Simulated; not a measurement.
# Mn2Sn2Sr2Be, a composed functional: a self-consistent calculation at fixed positions

Program: an electronic-structure code (development build), plane waves with its own PAW datasets. The cell is a crystal's, with a point defect. It was generated, and needn't be a real material.

## Input

Lengths are in Å, energies in eV and positions fractional. Keys for the starting density, mixing and convergence are left out.

```yaml
crystal:
  lattice:
    - [4.654091, -0.024099, 0.006645]
    - [-0.024099, 4.587637, 0.024012]
    - [0.011044, 0.039907, 7.648416]
  atoms:
    - { symbol: Mn, position: [0.022905, 0.014041, 0.999608] }
    - { symbol: Mn, position: [0.525323, 0.508328, 0.009458] }
    - { symbol: Sn, position: [0.993779, 0.481313, 0.671611] }
    - { symbol: Sn, position: [0.549117, 0.990176, 0.29187] }
    - { symbol: Sr, position: [0.002371, 0.499841, 0.211621] }
    - { symbol: Sr, position: [0.510905, 0.026729, 0.824163] }
    - { symbol: Be, position: [0.464943, 0.494376, 0.532068] }
kpoints:
  mp_grid: { grid: [4, 4, 3], shift: [0.0, 0.0, 0.5] }
magnetization:
  spin_polarized: false
scf:
  occupations: { method: fermi_dirac }
  lower_state_search: "off"
hamiltonian:
  pseudopotentials: { kind: paw }
  xc: { exchange: r2scan, correlation: pbe }
basis:
  ecutwfc: 500
```

## Result

- Free energy: -27077.6538 eV per cell, -3868.2363 eV per atom (its zero depends on the PAW datasets)
- Energy extrapolated to zero smearing: -27077.4664 eV per cell
- Valence electrons: 80
- k-points at the start of the run: 26
- Spin: not polarised

Electrons near each atom are the smooth valence density's integral over a sphere (radii in Å: Mn 1.40, Sn 1.40, Sr 1.40, Be 1.31). The spheres may overlap, only waves up to 11 Å⁻¹ are summed, and the values aren't ionic charges.

| Atom | Electrons |
|---|---|
| Mn 1 | 14.26 |
| Mn 2 | 14.26 |
| Sn 3 | 12.20 |
| Sn 4 | 12.17 |
| Sr 5 | 8.27 |
| Sr 6 | 8.31 |
| Be 7 | 1.54 |

Long-wave Fourier components of the smooth valence density, as its integral over the cell times exp(-iG·r), in electrons:

| h k l | d, Å | Re | Im |
|---|---|---|---|
| 0 0 1 | 7.648 | 23.2 | -2.25 |
| 1 0 0 | 4.654 | -0.51 | 4.04 |
| 0 1 0 | 4.587 | -1.22 | -2.25 |
| 1 0 1 | 3.981 | -0.25 | 6.80 |
| 1 0 -1 | 3.970 | -4.82 | -7.64 |
| 0 1 1 | 3.952 | 6.84 | -7.00 |
| 0 1 -1 | 3.916 | 1.62 | 6.04 |
| 0 0 2 | 3.824 | 1.78 | -3.02 |
| 1 -1 0 | 3.284 | -4.59 | 1.82 |
| 1 1 0 | 3.250 | -5.04 | -2.59 |
| 1 -1 -1 | 3.024 | 20.2 | -3.08 |
| 1 -1 1 | 3.012 | 25.6 | -2.94 |
| 1 1 1 | 3.001 | 24.5 | -3.55 |
| 1 1 -1 | 2.981 | 20.5 | -4.62 |

This state isn't known to be the ground state.
